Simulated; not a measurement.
# Er2BaNiO5, PBE: a self-consistent calculation at fixed positions

Program: an electronic-structure code (development build), plane waves with its own PAW datasets. The cell is a slab in vacuum. It was generated, and needn't be a real material.

## Input

Lengths are in Å, energies in eV and positions fractional. Keys for the starting density, mixing and convergence are left out.

```yaml
crystal:
  lattice:
    - [6.459825, 0.0, 0.0]
    - [-1.091205, -3.516124, 0.0]
    - [0.0, 0.0, 21.41373747]
  atoms:
    - { symbol: Er, position: [0.921101, 0.965619, 0.55798369], spin: 3.0 }
    - { symbol: Er, position: [0.549396, 0.270998, 0.46516168], spin: 3.0 }
    - { symbol: Ba, position: [0.026699, 0.017625, 0.39694145] }
    - { symbol: Ni, position: [0.234404, 0.607605, 0.51100565], spin: 2.0 }
    - { symbol: O, position: [0.095083, 0.550385, 0.60305855] }
    - { symbol: O, position: [0.905761, 0.443398, 0.49134566] }
    - { symbol: O, position: [0.372964, 0.698814, 0.4203583] }
    - { symbol: O, position: [0.567757, 0.783004, 0.5330245] }
    - { symbol: O, position: [0.236749, 0.129092, 0.51363051] }
kpoints:
  mp_grid: { grid: [3, 5, 1], shift: [0.0, 0.0, 0.0] }
magnetization:
  spin_polarized: true
scf:
  occupations: { method: fermi_dirac, width: 0.01 }
hamiltonian:
  pseudopotentials: { kind: paw }
  xc: pbe
efield:
  axis: 3
  dipole_correction: true
  amplitude: -0.091
basis:
  ecutwfc: 420
```

## Result

- Free energy: -38806.2964 eV per cell, -4311.8107 eV per atom (its zero depends on the PAW datasets)
- Energy extrapolated to zero smearing: -38806.2952 eV per cell
- Valence electrons: 102
- k-points at the start of the run: 8
- Spin: collinear
- Total spin moment of the cell: about 7.3 μB

Electrons near each atom are the smooth valence density's integral over a sphere (radii in Å: Er 1.40, Ba 1.40, Ni 1.38, O 0.95). The spheres may overlap, only waves up to 11 Å⁻¹ are summed, and the values aren't ionic charges. The spin moments are the program's own, from other spheres that don't overlap.

| Atom | Electrons | Spin moment, μB |
|---|---|---|
| Er 1 | 20.07 | 2.82 |
| Er 2 | 20.11 | 2.75 |
| Ba 3 | 7.38 | -0.01 |
| Ni 4 | 18.40 | 1.06 |
| O 5 | 5.51 | 0.27 |
| O 6 | 5.69 | 0.09 |
| O 7 | 5.60 | 0.04 |
| O 8 | 5.64 | 0.15 |
| O 9 | 5.84 | 0.06 |

Long-wave Fourier components of the smooth valence density, as its integral over the cell times exp(-iG·r), in electrons:

| h k l | d, Å | Re | Im |
|---|---|---|---|
| 0 0 1 | 21.414 | -95.0 | 0.69 |
| 0 0 2 | 10.707 | 76.4 | -2.43 |
| 0 0 3 | 7.138 | -53.0 | 5.09 |
| 1 0 0 | 6.170 | 7.98 | -10.3 |
| 1 0 1 | 5.928 | -6.74 | 18.9 |
| 1 0 -1 | 5.928 | -4.13 | 0.14 |
| 0 0 4 | 5.353 | 31.3 | -7.56 |
| 1 0 2 | 5.346 | 1.37 | -25.3 |
| 1 0 -2 | 5.346 | -3.14 | 9.92 |
| 1 0 3 | 4.668 | 5.36 | 29.5 |
| 1 0 -3 | 4.668 | 10.3 | -17.5 |
| 0 0 5 | 4.283 | -15.6 | 8.69 |
| 1 0 4 | 4.043 | -10.7 | -31.7 |
| 1 0 -4 | 4.043 | -13.9 | 20.3 |

A later search on this cell and these settings reached a state 1.2 meV per atom lower, so the state above isn't the ground state. An open f shell has many self-consistent states, and a run often ends in a higher one.
